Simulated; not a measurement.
# Se8Sr4Ge2, PBE: a self-consistent calculation at fixed positions

Program: an electronic-structure code (development build), plane waves with its own PAW datasets. The cell matches entry 1536638 of the Crystallography Open Database, at 0.980 times its volume per atom.

## Input

Lengths are in Å, energies in eV and positions fractional. Keys for the starting density, mixing and convergence are left out.

```yaml
crystal:
  lattice:
    - [-10.213761, 0.0, 0.0]
    - [0.0, -5.235496, 3.680192]
    - [0.0, 5.235496, 3.680192]
  atoms:
    - { symbol: Se, position: [0.4381, 0.1397, 0.5761] }
    - { symbol: Se, position: [0.5619, 0.5761, 0.1397] }
    - { symbol: Se, position: [0.0619, 0.1397, 0.5761] }
    - { symbol: Se, position: [0.9381, 0.5761, 0.1397] }
    - { symbol: Sr, position: [0.75, 0.3625, 0.7417] }
    - { symbol: Sr, position: [0.25, 0.7417, 0.3625] }
    - { symbol: Se, position: [0.75, 0.8363, 0.6957] }
    - { symbol: Se, position: [0.25, 0.6957, 0.8363] }
    - { symbol: Ge, position: [0.75, 0.7632, 0.3122] }
    - { symbol: Ge, position: [0.25, 0.3122, 0.7632] }
    - { symbol: Se, position: [0.75, 0.1121, 0.2645] }
    - { symbol: Se, position: [0.25, 0.2645, 0.1121] }
    - { symbol: Sr, position: [0.0, 0.0, 0.0] }
    - { symbol: Sr, position: [0.5, 0.0, 0.0] }
kpoints:
  mp_grid: { grid: [2, 3, 3], shift: [0.0, 0.0, 0.0] }
magnetization:
  spin_polarized: false
scf:
  occupations: { method: fermi_dirac }
  lower_state_search: "off"
hamiltonian:
  pseudopotentials: { kind: paw }
  xc: pbe
basis:
  ecutwfc: 420
```

## Result

- Free energy: -66537.5239 eV per cell, -4752.6803 eV per atom (its zero depends on the PAW datasets)
- Energy extrapolated to zero smearing: -66537.5239 eV per cell
- Valence electrons: 196
- k-points at the start of the run: 8
- Spin: not polarised

Electrons near each atom are the smooth valence density's integral over a sphere (radii in Å: Se 1.40, Sr 1.40, Ge 1.40). The spheres may overlap, only waves up to 11 Å⁻¹ are summed, and the values aren't ionic charges.

| Atom | Electrons |
|---|---|
| Se 1 | 15.07 |
| Se 2 | 15.07 |
| Se 3 | 15.07 |
| Se 4 | 15.07 |
| Sr 5 | 8.03 |
| Sr 6 | 8.03 |
| Se 7 | 15.12 |
| Se 8 | 15.12 |
| Ge 9 | 13.22 |
| Ge 10 | 13.22 |
| Se 11 | 15.18 |
| Se 12 | 15.18 |
| Sr 13 | 8.05 |
| Sr 14 | 8.05 |

Long-wave Fourier components of the smooth valence density, as its integral over the cell times exp(-iG·r), in electrons:

| h k l | d, Å | Re | Im |
|---|---|---|---|
| 0 0 1 | 6.022 | 11.6 | -3.94 |
| 0 1 0 | 6.022 | 11.6 | -3.94 |
| 0 1 -1 | 5.236 | -36.5 | 0.00 |
| 1 0 1 | 5.187 | 26.9 | -8.81 |
| 1 0 -1 | 5.187 | -26.9 | -8.81 |
| 1 1 0 | 5.187 | -26.9 | 8.81 |
| 1 -1 0 | 5.187 | 26.9 | 8.81 |
| 2 0 0 | 5.107 | -39.7 | 0.00 |
| 1 1 -1 | 4.659 | 4.33 | 0.00 |
| 1 -1 1 | 4.659 | -4.33 | 0.00 |
| 2 0 1 | 3.895 | 4.10 | -9.69 |
| 2 0 -1 | 3.895 | 4.10 | 9.69 |
| 2 1 0 | 3.895 | 4.10 | -9.69 |
| 2 -1 0 | 3.895 | 4.10 | 9.69 |

This state isn't known to be the ground state.
